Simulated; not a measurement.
# IrO6Ba2Sr, a composed functional: a self-consistent calculation at fixed positions

Program: an electronic-structure code (development build), plane waves with its own PAW datasets. The cell matches entry 4030607 of the Crystallography Open Database, at 0.975 times its volume per atom.

## Input

Lengths are in Å, energies in eV and positions fractional. Keys for the starting density, mixing and convergence are left out.

```yaml
crystal:
  lattice:
    - [5.97491, 0.0, 0.0]
    - [2.943999, 5.199272, 0.0]
    - [2.943999, 1.716202, 4.907855]
  atoms:
    - { symbol: Ir, position: [0.5, 0.5, 0.5] }
    - { symbol: O, position: [0.7222, 0.7222, 0.2747] }
    - { symbol: O, position: [0.2747, 0.7222, 0.7222] }
    - { symbol: O, position: [0.7222, 0.2747, 0.7222] }
    - { symbol: O, position: [0.2778, 0.2778, 0.7253] }
    - { symbol: O, position: [0.2778, 0.7253, 0.2778] }
    - { symbol: O, position: [0.7253, 0.2778, 0.2778] }
    - { symbol: Ba, position: [0.2505, 0.2505, 0.2505] }
    - { symbol: Ba, position: [0.7495, 0.7495, 0.7495] }
    - { symbol: Sr, position: [0.0, 0.0, 0.0] }
kpoints:
  mp_grid: { grid: [2, 2, 2], shift: [0, 0, 0] }
magnetization:
  spin_polarized: false
scf:
  occupations: { method: gaussian, width: 0.0134 }
hamiltonian:
  pseudopotentials: { kind: paw }
  xc:
    exchange: pbe
    correlation: pbe
    exx: { coeff: 0.331, omega: 0.269 }
basis:
  ecutwfc: 420
```

## Result

The hybrid ran on the mesh above. Its free energy and density were then corrected to a 4×4×4 mesh, by adding the change that a PBE run showed between the two meshes.

- Free energy: -30803.4325 eV per cell, -3080.3433 eV per atom (its zero depends on the PAW datasets)
- Valence electrons: 83
- k-points at the start of the run: 4
- Spin: not polarised

Electrons near each atom are the smooth valence density's integral over a sphere (radii in Å: Ir 1.40, O 0.95, Ba 1.40, Sr 1.40). The spheres may overlap, only waves up to 11 Å⁻¹ are summed, and the values aren't ionic charges.

| Atom | Electrons |
|---|---|
| Ir 1 | 17.31 |
| O 2 | 5.76 |
| O 3 | 5.76 |
| O 4 | 5.76 |
| O 5 | 5.76 |
| O 6 | 5.76 |
| O 7 | 5.76 |
| Ba 8 | 7.31 |
| Ba 9 | 7.31 |
| Sr 10 | 8.32 |

Long-wave Fourier components of the smooth valence density, as its integral over the cell times exp(-iG·r), in electrons:

| h k l | d, Å | Re | Im |
|---|---|---|---|
| 0 0 1 | 4.908 | -11.7 | 0.00 |
| 0 1 0 | 4.908 | -11.7 | 0.00 |
| 1 0 0 | 4.908 | -11.7 | 0.00 |
| 1 1 1 | 4.861 | -12.4 | 0.00 |
| 0 1 1 | 4.240 | 19.1 | 0.00 |
| 1 0 1 | 4.240 | 19.1 | 0.00 |
| 1 1 0 | 4.240 | 19.1 | 0.00 |
| 1 0 -1 | 3.009 | 13.1 | 0.00 |
| 0 1 -1 | 3.009 | 13.1 | 0.00 |
| 1 -1 0 | 3.009 | 13.1 | 0.00 |
| 1 1 2 | 2.987 | 13.0 | 0.00 |
| 1 2 1 | 2.987 | 13.0 | 0.00 |
| 2 1 1 | 2.987 | 13.0 | 0.00 |
| 1 1 -1 | 2.565 | -2.96 | 0.00 |

This state isn't known to be the ground state.
